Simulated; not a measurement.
# YbIn5Co, PBE: a self-consistent calculation at fixed positions

Program: an electronic-structure code (development build), plane waves with its own PAW datasets. The cell is strained, with displaced atoms. It was generated, and needn't be a real material.

## Input

Lengths are in Å, energies in eV and positions fractional. Keys for the starting density, mixing and convergence are left out.

```yaml
crystal:
  lattice:
    - [4.6867, -0.004172, 0.00351]
    - [-0.004172, 4.686616, -0.006174]
    - [0.005723, -0.010065, 7.62284]
  atoms:
    - { symbol: Yb, position: [0.08539, 0.112168, 0.015145] }
    - { symbol: In, position: [0.499448, 0.485945, 0.997034] }
    - { symbol: In, position: [0.486923, 0.091356, 0.279033] }
    - { symbol: In, position: [0.0573, 0.482, 0.34294] }
    - { symbol: In, position: [0.515589, 0.02043, 0.697701] }
    - { symbol: In, position: [0.016586, 0.37951, 0.679631] }
    - { symbol: Co, position: [0.943121, 0.90351, 0.516281] }
kpoints:
  mp_grid: { grid: [4, 4, 3], shift: [0.0, 0.0, 0.0] }
magnetization:
  spin_polarized: false
scf:
  occupations: { method: fermi_dirac }
  lower_state_search: "off"
hamiltonian:
  pseudopotentials: { kind: paw }
  xc: pbe
basis:
  ecutwfc: 420
```

## Result

- Free energy: -46908.2404 eV per cell, -6701.1772 eV per atom (its zero depends on the PAW datasets)
- Energy extrapolated to zero smearing: -46908.1316 eV per cell
- Valence electrons: 106
- k-points at the start of the run: 26
- Spin: not polarised

Electrons near each atom are the smooth valence density's integral over a sphere (radii in Å: Yb 1.40, In 1.40, Co 1.39). The spheres may overlap, only waves up to 11 Å⁻¹ are summed, and the values aren't ionic charges.

| Atom | Electrons |
|---|---|
| Yb 1 | 22.23 |
| In 2 | 11.56 |
| In 3 | 11.55 |
| In 4 | 11.65 |
| In 5 | 11.54 |
| In 6 | 11.66 |
| Co 7 | 16.59 |

Long-wave Fourier components of the smooth valence density, as its integral over the cell times exp(-iG·r), in electrons:

| h k l | d, Å | Re | Im |
|---|---|---|---|
| 0 0 1 | 7.623 | 0.43 | 0.13 |
| 1 0 0 | 4.687 | 20.5 | -9.54 |
| 0 1 0 | 4.687 | 18.6 | -20.2 |
| 0 1 -1 | 3.997 | -2.10 | -18.9 |
| 1 0 1 | 3.995 | -15.5 | -11.5 |
| 1 0 -1 | 3.990 | -5.64 | -13.8 |
| 0 1 1 | 3.988 | -3.97 | -14.3 |
| 0 0 2 | 3.811 | 16.1 | -7.00 |
| 1 -1 0 | 3.317 | 10.8 | 3.70 |
| 1 1 0 | 3.311 | -8.54 | -2.08 |
| 1 -1 1 | 3.045 | 14.9 | 1.44 |
| 1 -1 -1 | 3.038 | 27.1 | 1.99 |
| 1 1 -1 | 3.038 | 10.8 | -26.2 |
| 1 1 1 | 3.036 | 21.0 | -24.8 |

This state isn't known to be the ground state.
